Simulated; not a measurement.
# STl2, PBEsol: a self-consistent calculation at fixed positions

Program: an electronic-structure code (development build), plane waves with its own PAW datasets. The cell is a known structure type with other elements put in, at an estimated volume. It was generated, and needn't be a real material.

## Input

Lengths are in Å, energies in eV and positions fractional. Keys for the starting density, mixing and convergence are left out.

```yaml
crystal:
  lattice:
    - [0.0, 3.607713, 3.607713]
    - [3.607713, 0.0, 3.607713]
    - [3.607713, 3.607713, 0.0]
  atoms:
    - { symbol: S, position: [0.0, 0.0, 0.0] }
    - { symbol: Tl, position: [0.25, 0.25, 0.25] }
    - { symbol: Tl, position: [0.75, 0.75, 0.75] }
kpoints:
  mp_grid: { grid: [4, 4, 4], shift: [0.0, 0.0, 0.0] }
magnetization:
  spin_polarized: false
scf:
  occupations: { method: fermi_dirac }
  lower_state_search: "off"
hamiltonian:
  pseudopotentials: { kind: paw }
  xc: pbesol
basis:
  ecutwfc: 420
```

## Result

- Free energy: -23476.7756 eV per cell, -7825.5919 eV per atom (its zero depends on the PAW datasets)
- Energy extrapolated to zero smearing: -23476.7718 eV per cell
- Valence electrons: 32
- k-points at the start of the run: 8
- Spin: not polarised

Electrons near each atom are the smooth valence density's integral over a sphere (radii in Å: S 1.32, Tl 1.40). The spheres may overlap, only waves up to 11 Å⁻¹ are summed, and the values aren't ionic charges.

| Atom | Electrons |
|---|---|
| S 1 | 5.11 |
| Tl 2 | 11.18 |
| Tl 3 | 11.18 |

Long-wave Fourier components of the smooth valence density, as its integral over the cell times exp(-iG·r), in electrons:

| h k l | d, Å | Re | Im |
|---|---|---|---|
| 0 1 0 | 4.166 | 4.04 | 0.00 |
| 1 0 0 | 4.166 | 4.04 | 0.00 |
| 0 0 1 | 4.166 | 4.04 | 0.00 |
| 1 1 1 | 4.166 | 4.04 | 0.00 |
| 0 1 1 | 3.608 | -13.0 | 0.00 |
| 1 0 1 | 3.608 | -13.0 | 0.00 |
| 1 1 0 | 3.608 | -13.0 | 0.00 |
| 0 1 -1 | 2.551 | 13.2 | 0.00 |
| 1 0 -1 | 2.551 | 13.2 | 0.00 |
| 1 -1 0 | 2.551 | 13.2 | 0.00 |
| 1 2 1 | 2.551 | 13.2 | 0.00 |
| 2 1 1 | 2.551 | 13.2 | 0.00 |
| 1 1 2 | 2.551 | 13.2 | 0.00 |
| 1 -1 1 | 2.175 | 1.07 | 0.00 |

This state isn't known to be the ground state.
